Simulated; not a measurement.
# O6Cu4Sr2, PBE +U: a self-consistent calculation at fixed positions

Program: an electronic-structure code (development build), plane waves with its own PAW datasets. The cell matches entry 4124613 of the Crystallography Open Database, at 1.002 times its volume per atom.

## Input

Lengths are in Å, energies in eV and positions fractional. Keys for the starting density, mixing and convergence are left out.

```yaml
crystal:
  lattice:
    - [3.93444076, 0.0, 0.0]
    - [0.0, 11.57213772, 0.0]
    - [0.0, 0.0, -3.49539027]
  atoms:
    - { symbol: O, position: [0.0, 0.5, 0.0], spin: 0.0 }
    - { symbol: O, position: [0.5, 0.0, 0.0], spin: 0.0 }
    - { symbol: Cu, position: [0.0, 0.3342, 0.0], spin: 0.7 }
    - { symbol: Cu, position: [0.5, 0.8342, 0.0], spin: -0.7 }
    - { symbol: Cu, position: [0.0, 0.6658, 0.0], spin: 0.7 }
    - { symbol: Cu, position: [0.5, 0.1658, 0.0], spin: -0.7 }
    - { symbol: O, position: [0.0, 0.1699, 0.0], spin: 0.0 }
    - { symbol: O, position: [0.5, 0.6699, 0.0], spin: 0.0 }
    - { symbol: O, position: [0.0, 0.8301, 0.0], spin: 0.0 }
    - { symbol: O, position: [0.5, 0.3301, 0.0], spin: 0.0 }
    - { symbol: Sr, position: [0.0, 0.0, 0.5], spin: 0.0 }
    - { symbol: Sr, position: [0.5, 0.5, 0.5], spin: 0.0 }
  symmetry: { detect: false, time_reversal: true }
kpoints:
  mp_grid: { grid: [5, 2, 5], shift: [0.5, 0.5, 0.5] }
magnetization:
  spin_polarized: true
scf:
  occupations: { method: fermi_dirac }
hamiltonian:
  pseudopotentials: { kind: paw }
  xc: pbe
  hubbard:
    projectors: all-electron-ortho-atomic
    sites: [{ species: Cu, l: d, u_eff: 5.05 }]
basis:
  ecutwfc: 420
```

## Result

- Free energy: -36990.4250 eV per cell, -3082.5354 eV per atom (its zero depends on the PAW datasets)
- Energy extrapolated to zero smearing: -36990.3789 eV per cell
- Valence electrons: 132
- k-points at the start of the run: 25
- Spin: collinear
- Total spin moment of the cell: about -1.0 μB

Electrons near each atom are the smooth valence density's integral over a sphere (radii in Å: O 0.95, Cu 1.40, Sr 1.40). The spheres may overlap, only waves up to 11 Å⁻¹ are summed, and the values aren't ionic charges. The spin moments are the program's own, from other spheres that don't overlap.

| Atom | Electrons | Spin moment, μB |
|---|---|---|
| O 1 | 5.68 | -0.01 |
| O 2 | 5.68 | -0.01 |
| Cu 3 | 19.19 | -0.16 |
| Cu 4 | 19.19 | -0.16 |
| Cu 5 | 19.19 | -0.16 |
| Cu 6 | 19.19 | -0.16 |
| O 7 | 5.64 | -0.07 |
| O 8 | 5.64 | -0.07 |
| O 9 | 5.64 | -0.07 |
| O 10 | 5.64 | -0.07 |
| Sr 11 | 8.16 | 0.00 |
| Sr 12 | 8.16 | 0.00 |

Long-wave Fourier components of the smooth valence density, as its integral over the cell times exp(-iG·r), in electrons:

| h k l | d, Å | Re | Im |
|---|---|---|---|
| 0 2 0 | 5.786 | -19.4 | 0.00 |
| 1 1 0 | 3.725 | -20.4 | 0.00 |
| 1 -1 0 | 3.725 | -20.4 | 0.00 |
| 0 0 1 | 3.495 | 79.9 | 0.00 |
| 0 2 1 | 2.992 | -38.1 | 0.00 |
| 0 2 -1 | 2.992 | -38.1 | 0.00 |
| 0 4 0 | 2.893 | -19.3 | 0.00 |
| 1 3 0 | 2.754 | 38.6 | 0.00 |
| 1 -3 0 | 2.754 | 38.6 | 0.00 |
| 1 1 1 | 2.549 | -34.8 | 0.00 |
| 1 1 -1 | 2.549 | -34.8 | 0.00 |
| 1 -1 1 | 2.549 | -34.8 | 0.00 |
| 1 -1 -1 | 2.549 | -34.8 | 0.00 |
| 0 4 1 | 2.229 | -30.6 | 0.00 |

This state isn't known to be the ground state.
